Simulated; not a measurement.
# AgLi2Pb, r2SCAN: a self-consistent calculation at fixed positions

Program: an electronic-structure code (development build), plane waves with its own PAW datasets. The cell matches entry 1509444 of the Crystallography Open Database, at 1.030 times its volume per atom.

## Input

Lengths are in Å, energies in eV and positions fractional. Keys for the starting density, mixing and convergence are left out.

```yaml
crystal:
  lattice:
    - [0.0, 3.371651, 3.371651]
    - [3.371651, 0.0, 3.371651]
    - [3.371651, 3.371651, 0.0]
  atoms:
    - { symbol: Ag, position: [0.75, 0.75, 0.75] }
    - { symbol: Li, position: [0.25, 0.25, 0.25] }
    - { symbol: Pb, position: [0.0, 0.0, 0.0] }
    - { symbol: Li, position: [0.5, 0.5, 0.5] }
kpoints:
  mp_grid: { grid: [5, 5, 5], shift: [0.0, 0.0, 0.0] }
magnetization:
  spin_polarized: false
scf:
  occupations: { method: fermi_dirac, width: 0.02 }
  lower_state_search: "off"
hamiltonian:
  pseudopotentials: { kind: paw }
  xc: r2scan
basis:
  ecutwfc: 500
```

## Result

- Free energy: -19936.3060 eV per cell, -4984.0765 eV per atom (its zero depends on the PAW datasets)
- Energy extrapolated to zero smearing: -19936.3044 eV per cell
- Valence electrons: 39
- k-points at the start of the run: 10
- Spin: not polarised

Electrons near each atom are the smooth valence density's integral over a sphere (radii in Å: Ag 1.40, Li 1.40, Pb 1.40). The spheres may overlap, only waves up to 11 Å⁻¹ are summed, and the values aren't ionic charges.

| Atom | Electrons |
|---|---|
| Ag 1 | 18.07 |
| Li 2 | 2.61 |
| Pb 3 | 12.12 |
| Li 4 | 2.55 |

Long-wave Fourier components of the smooth valence density, as the integral over the cell of the density times exp(-iG·r), in electrons:

| h k l | d, Å | Re | Im |
|---|---|---|---|
| 0 0 1 | 3.893 | 7.35 | 12.7 |
| 0 1 0 | 3.893 | 7.35 | 12.7 |
| 1 0 0 | 3.893 | 7.35 | 12.7 |
| 1 1 1 | 3.893 | 7.35 | -12.7 |
| 0 1 1 | 3.372 | -5.26 | 0.00 |
| 1 0 1 | 3.372 | -5.26 | 0.00 |
| 1 1 0 | 3.372 | -5.26 | 0.00 |
| 1 1 2 | 2.384 | 19.1 | 0.00 |
| 1 -1 0 | 2.384 | 19.1 | 0.00 |
| 0 1 -1 | 2.384 | 19.1 | 0.00 |
| 1 0 -1 | 2.384 | 19.1 | 0.00 |
| 1 2 1 | 2.384 | 19.1 | 0.00 |
| 2 1 1 | 2.384 | 19.1 | 0.00 |
| 0 1 2 | 2.033 | 2.85 | -7.02 |

This state isn't known to be the ground state.
